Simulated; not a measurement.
# I3BiCs, PBE: a self-consistent calculation at fixed positions

Program: an electronic-structure code (development build), plane waves with its own PAW datasets. The system is an isolated atom, molecule or cluster in a periodic box.

## Input

Lengths are in Å, energies in eV and positions fractional. Keys for the starting density, mixing and convergence are left out.

```yaml
crystal:
  lattice:
    - [15.950701, 0.0, 0.0]
    - [0.0, 15.950701, 0.0]
    - [0.0, 0.0, 15.950701]
  atoms:
    - { symbol: I, position: [0.5, 0.5, 0.5] }
    - { symbol: Bi, position: [0.373687973, 0.427076607, 0.598316052] }
    - { symbol: I, position: [0.37369047, 0.281225495, 0.5] }
    - { symbol: I, position: [0.24738094, 0.5, 0.5] }
    - { symbol: Cs, position: [0.373692967, 0.715371154, 0.512857088] }
kpoints:
  mp_grid: { grid: [1, 1, 1], shift: [0.0, 0.0, 0.0] }
magnetization:
  spin_polarized: false
scf:
  occupations: { method: fermi_dirac }
  lower_state_search: "off"
hamiltonian:
  pseudopotentials: { kind: paw }
  xc: pbe
total_charge: -1
basis:
  ecutwfc: 420
```

## Result

- Free energy: -40608.8133 eV per cell, -8121.7627 eV per atom (its zero depends on the PAW datasets)
- Energy extrapolated to zero smearing: -40608.6124 eV per cell
- Valence electrons: 76
- k-points at the start of the run: 1
- Spin: not polarised

Electrons near each atom are the smooth valence density's integral over a sphere (radii in Å: I 1.40, Bi 1.40, Cs 1.40). The spheres may overlap, only waves up to 11 Å⁻¹ are summed, and the values aren't ionic charges.

| Atom | Electrons |
|---|---|
| I 1 | 15.12 |
| Bi 2 | 12.83 |
| I 3 | 15.11 |
| I 4 | 15.12 |
| Cs 5 | 6.66 |

Long-wave Fourier components of the smooth valence density, as its integral over the cell times exp(-iG·r), in electrons:

| h k l | d, Å | Re | Im |
|---|---|---|---|
| 0 0 1 | 15.951 | -70.9 | 9.20 |
| 0 1 0 | 15.951 | -51.9 | -14.7 |
| 1 0 0 | 15.951 | -44.6 | -45.4 |
| 0 1 1 | 11.279 | 51.1 | 5.91 |
| 0 1 -1 | 11.279 | 45.2 | 21.0 |
| 1 0 1 | 11.279 | 47.8 | 35.9 |
| 1 0 -1 | 11.279 | 35.1 | 48.4 |
| 1 1 0 | 11.279 | 18.1 | 39.2 |
| 1 -1 0 | 11.279 | 38.9 | 18.8 |
| 1 1 1 | 9.209 | -23.9 | -32.9 |
| 1 1 -1 | 9.209 | -9.42 | -39.0 |
| 1 -1 1 | 9.209 | -38.8 | -10.1 |
| 1 -1 -1 | 9.209 | -32.5 | -24.5 |
| 0 0 2 | 7.975 | 58.8 | -13.8 |

This state isn't known to be the ground state.
